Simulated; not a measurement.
# Si2SmRu3, PBE: a self-consistent calculation at fixed positions

Program: an electronic-structure code (development build), plane waves with its own PAW datasets. The cell is a known structure type with other elements put in, at an estimated volume. It was generated, and needn't be a real material.

## Input

Lengths are in Å, energies in eV and positions fractional. Keys for the starting density, mixing and convergence are left out.

```yaml
crystal:
  lattice:
    - [2.96536759, 5.1361645, 0.0]
    - [-2.96536759, 5.1361645, 0.0]
    - [0.0, 0.0, 3.23231463]
  atoms:
    - { symbol: Si, position: [0.3333, 0.3334, 0.0] }
    - { symbol: Si, position: [0.6666, 0.6667, 0.0] }
    - { symbol: Sm, position: [0.0, 0.0, 0.0], spin: 5, spin_axis: [0.0, 0.0, 1.0] }
    - { symbol: Ru, position: [0.5, 0.5, 0.5], spin: -2, spin_axis: [0.0, 0.0, 1.0] }
    - { symbol: Ru, position: [0.5, 0.0, 0.5], spin: 2, spin_axis: [0.0, 0.0, 1.0] }
    - { symbol: Ru, position: [0.0, 0.5, 0.5], spin: -2, spin_axis: [0.0, 0.0, 1.0] }
kpoints:
  mp_grid: { grid: [4, 4, 6], shift: [0.0, 0.0, 0.0] }
magnetization:
  noncollinear: true
  spin_orbit: false
scf:
  occupations: { method: fermi_dirac, width: 0.0736 }
hamiltonian:
  pseudopotentials: { kind: paw }
  xc: pbe
basis:
  ecutwfc: 420
```

## Result

- Free energy: -27155.3651 eV per cell, -4525.8942 eV per atom (its zero depends on the PAW datasets)
- Energy extrapolated to zero smearing: -27155.2808 eV per cell
- Valence electrons: 72
- k-points at the start of the run: 40
- Spin: spinor wavefunctions
- Total spin moment of the cell: about (0.0, 0.0, 5.2) μB

Electrons near each atom are the smooth valence density's integral over a sphere (radii in Å: Si 1.40, Sm 1.40, Ru 1.40). The spheres may overlap, only waves up to 11 Å⁻¹ are summed, and the values aren't ionic charges. The spin moments are the program's own, under a smooth weight round each atom that overlaps its neighbours', so an atom can show some of a neighbour's spin and they needn't add up to the total.

| Atom | Electrons | Spin moment (x, y, z), μB |
|---|---|---|
| Si 1 | 4.30 | 0.00, 0.00, -0.01 |
| Si 2 | 4.30 | 0.00, 0.00, -0.01 |
| Sm 3 | 13.71 | 0.00, 0.00, 5.20 |
| Ru 4 | 15.46 | 0.00, 0.00, -0.13 |
| Ru 5 | 15.46 | 0.00, 0.00, -0.14 |
| Ru 6 | 15.46 | 0.00, 0.00, -0.13 |

Long-wave Fourier components of the smooth valence density, as its integral over the cell times exp(-iG·r), in electrons:

| h k l | d, Å | Re | Im |
|---|---|---|---|
| 0 1 0 | 5.136 | -3.40 | 0.00 |
| 1 0 0 | 5.136 | -3.40 | 0.00 |
| 1 1 0 | 5.136 | -3.40 | 0.00 |
| 0 0 1 | 3.232 | -19.0 | 0.00 |
| 1 -1 0 | 2.965 | 0.94 | 0.00 |
| 1 2 0 | 2.965 | 0.94 | 0.00 |
| 2 1 0 | 2.965 | 0.94 | 0.00 |
| 0 1 1 | 2.736 | 16.0 | 0.00 |
| 0 1 -1 | 2.736 | 16.0 | 0.00 |
| 1 0 1 | 2.736 | 16.0 | 0.00 |
| 1 0 -1 | 2.736 | 16.0 | 0.00 |
| 1 1 1 | 2.736 | 16.0 | 0.00 |
| 1 1 -1 | 2.736 | 16.0 | 0.00 |
| 0 2 0 | 2.568 | 31.3 | 0.00 |

This state isn't known to be the ground state. An open f shell has many self-consistent states, and a run often ends in a higher one.
